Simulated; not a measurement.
# O7In2Ge2, PBE: a self-consistent calculation at fixed positions

Program: an electronic-structure code (development build), plane waves with its own PAW datasets. The cell is strained, with displaced atoms. It was generated, and needn't be a real material.

## Input

Lengths are in Å, energies in eV and positions fractional. Keys for the starting density, mixing and convergence are left out.

```yaml
crystal:
  lattice:
    - [-3.38702, -0.004132, 4.474631]
    - [1.048504, -4.829026, 0.003906]
    - [3.265419, -0.028806, 4.382733]
  atoms:
    - { symbol: O, position: [0.988425, 0.995697, 0.000894] }
    - { symbol: O, position: [0.580619, 0.746175, 0.422076] }
    - { symbol: O, position: [0.422535, 0.225371, 0.598192] }
    - { symbol: O, position: [0.932246, 0.300427, 0.390181] }
    - { symbol: O, position: [0.417291, 0.719368, 0.926501] }
    - { symbol: O, position: [0.079237, 0.697646, 0.60049] }
    - { symbol: O, position: [0.574447, 0.260553, 0.115518] }
    - { symbol: In, position: [0.316103, 0.498974, 0.303489] }
    - { symbol: In, position: [0.695693, 0.489634, 0.676664] }
    - { symbol: Ge, position: [0.780141, 0.109128, 0.22064] }
    - { symbol: Ge, position: [0.234128, 0.913573, 0.76104] }
kpoints:
  mp_grid: { grid: [4, 4, 4], shift: [0.5, 0.5, 0.0] }
magnetization:
  spin_polarized: false
scf:
  occupations: { method: fermi_dirac }
  lower_state_search: "off"
hamiltonian:
  pseudopotentials: { kind: paw }
  xc: pbe
basis:
  ecutwfc: 420
```

## Result

- Free energy: -23756.4790 eV per cell, -2159.6799 eV per atom (its zero depends on the PAW datasets)
- Energy extrapolated to zero smearing: -23756.4790 eV per cell
- Valence electrons: 96
- k-points at the start of the run: 32
- Spin: not polarised

Electrons near each atom are the smooth valence density's integral over a sphere (radii in Å: O 0.95, In 1.40, Ge 1.40). The spheres may overlap, only waves up to 11 Å⁻¹ are summed, and the values aren't ionic charges.

| Atom | Electrons |
|---|---|
| O 1 | 5.95 |
| O 2 | 5.74 |
| O 3 | 5.83 |
| O 4 | 5.81 |
| O 5 | 5.72 |
| O 6 | 5.75 |
| O 7 | 5.85 |
| In 8 | 11.68 |
| In 9 | 11.63 |
| Ge 10 | 15.41 |
| Ge 11 | 14.82 |

Long-wave Fourier components of the smooth valence density, as its integral over the cell times exp(-iG·r), in electrons:

| h k l | d, Å | Re | Im |
|---|---|---|---|
| 1 0 0 | 5.309 | -8.42 | 0.02 |
| 0 0 1 | 5.167 | -8.50 | -1.24 |
| 0 1 0 | 4.825 | 0.09 | -1.88 |
| 1 0 1 | 4.427 | 15.1 | 0.06 |
| 1 -1 0 | 3.922 | -5.02 | -0.42 |
| 0 1 1 | 3.884 | -2.77 | 1.43 |
| 1 1 0 | 3.300 | 26.5 | -1.03 |
| 1 1 1 | 3.275 | 33.9 | -0.20 |
| 0 1 -1 | 3.252 | 30.3 | -1.91 |
| 1 -1 1 | 3.250 | 35.5 | 2.44 |
| 1 0 -1 | 3.247 | -12.3 | 0.12 |
| 1 -1 -1 | 3.012 | -32.5 | 3.18 |
| 2 0 1 | 2.716 | 12.1 | 0.94 |
| 1 0 2 | 2.659 | 10.9 | 2.19 |

This state isn't known to be the ground state.
